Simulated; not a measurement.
# Sc4O6B4, r2SCAN: a self-consistent calculation at fixed positions

Program: an electronic-structure code (development build), plane waves with its own PAW datasets. The cell is a known structure type with other elements put in, at an estimated volume. It was generated, and needn't be a real material.

## Input

Lengths are in Å, energies in eV and positions fractional. Keys for the starting density, mixing and convergence are left out.

```yaml
crystal:
  lattice:
    - [5.52168, 0.0, 0.0]
    - [0.0, 7.549433, 0.0]
    - [0.0, 0.0, 3.50706]
  atoms:
    - { symbol: Sc, position: [0.391, 0.16984, 0.0] }
    - { symbol: Sc, position: [0.609, 0.83016, 0.0] }
    - { symbol: Sc, position: [0.891, 0.33016, 0.0] }
    - { symbol: Sc, position: [0.109, 0.66984, 0.0] }
    - { symbol: O, position: [0.19141, 0.41333, 0.5] }
    - { symbol: O, position: [0.80859, 0.58667, 0.5] }
    - { symbol: O, position: [0.69141, 0.08667, 0.5] }
    - { symbol: O, position: [0.30859, 0.91333, 0.5] }
    - { symbol: O, position: [0.0, 0.0, 0.0] }
    - { symbol: O, position: [0.5, 0.5, 0.0] }
    - { symbol: B, position: [0.0753, 0.1501, 0.5] }
    - { symbol: B, position: [0.9247, 0.8499, 0.5] }
    - { symbol: B, position: [0.5753, 0.3499, 0.5] }
    - { symbol: B, position: [0.4247, 0.6501, 0.5] }
kpoints:
  mp_grid: { grid: [3, 3, 5], shift: [0.5, 0.0, 0.5] }
magnetization:
  spin_polarized: false
scf:
  occupations: { method: fermi_dirac }
  lower_state_search: "off"
hamiltonian:
  pseudopotentials: { kind: paw }
  xc: r2scan
basis:
  ecutwfc: 500
```

## Result

- Free energy: -12587.3907 eV per cell, -899.0993 eV per atom (its zero depends on the PAW datasets)
- Energy extrapolated to zero smearing: -12587.2937 eV per cell
- Valence electrons: 92
- k-points at the start of the run: 12
- Spin: not polarised

Electrons near each atom are the smooth valence density's integral over a sphere (radii in Å: Sc 1.40, O 0.95, B 1.15). The spheres may overlap, only waves up to 11 Å⁻¹ are summed, and the values aren't ionic charges.

| Atom | Electrons |
|---|---|
| Sc 1 | 9.63 |
| Sc 2 | 9.63 |
| Sc 3 | 9.63 |
| Sc 4 | 9.63 |
| O 5 | 5.53 |
| O 6 | 5.53 |
| O 7 | 5.53 |
| O 8 | 5.53 |
| O 9 | 5.52 |
| O 10 | 5.52 |
| B 11 | 2.47 |
| B 12 | 2.47 |
| B 13 | 2.47 |
| B 14 | 2.47 |

Long-wave Fourier components of the smooth valence density, as its integral over the cell times exp(-iG·r), in electrons:

| h k l | d, Å | Re | Im |
|---|---|---|---|
| 1 1 0 | 4.457 | -3.97 | 0.00 |
| 1 -1 0 | 4.457 | -3.97 | 0.00 |
| 0 2 0 | 3.775 | 0.64 | 0.00 |
| 0 0 1 | 3.507 | 12.3 | 0.00 |
| 1 2 0 | 3.116 | -1.51 | 0.00 |
| 1 -2 0 | 3.116 | 1.51 | 0.00 |
| 2 0 0 | 2.761 | 3.01 | 0.00 |
| 1 1 1 | 2.756 | 2.87 | 0.00 |
| 1 1 -1 | 2.756 | 2.87 | 0.00 |
| 1 -1 1 | 2.756 | 2.87 | 0.00 |
| 1 -1 -1 | 2.756 | 2.87 | 0.00 |
| 2 1 0 | 2.593 | 10.6 | 0.00 |
| 2 -1 0 | 2.593 | -10.6 | 0.00 |
| 0 2 1 | 2.569 | -9.74 | 0.00 |

This state isn't known to be the ground state.
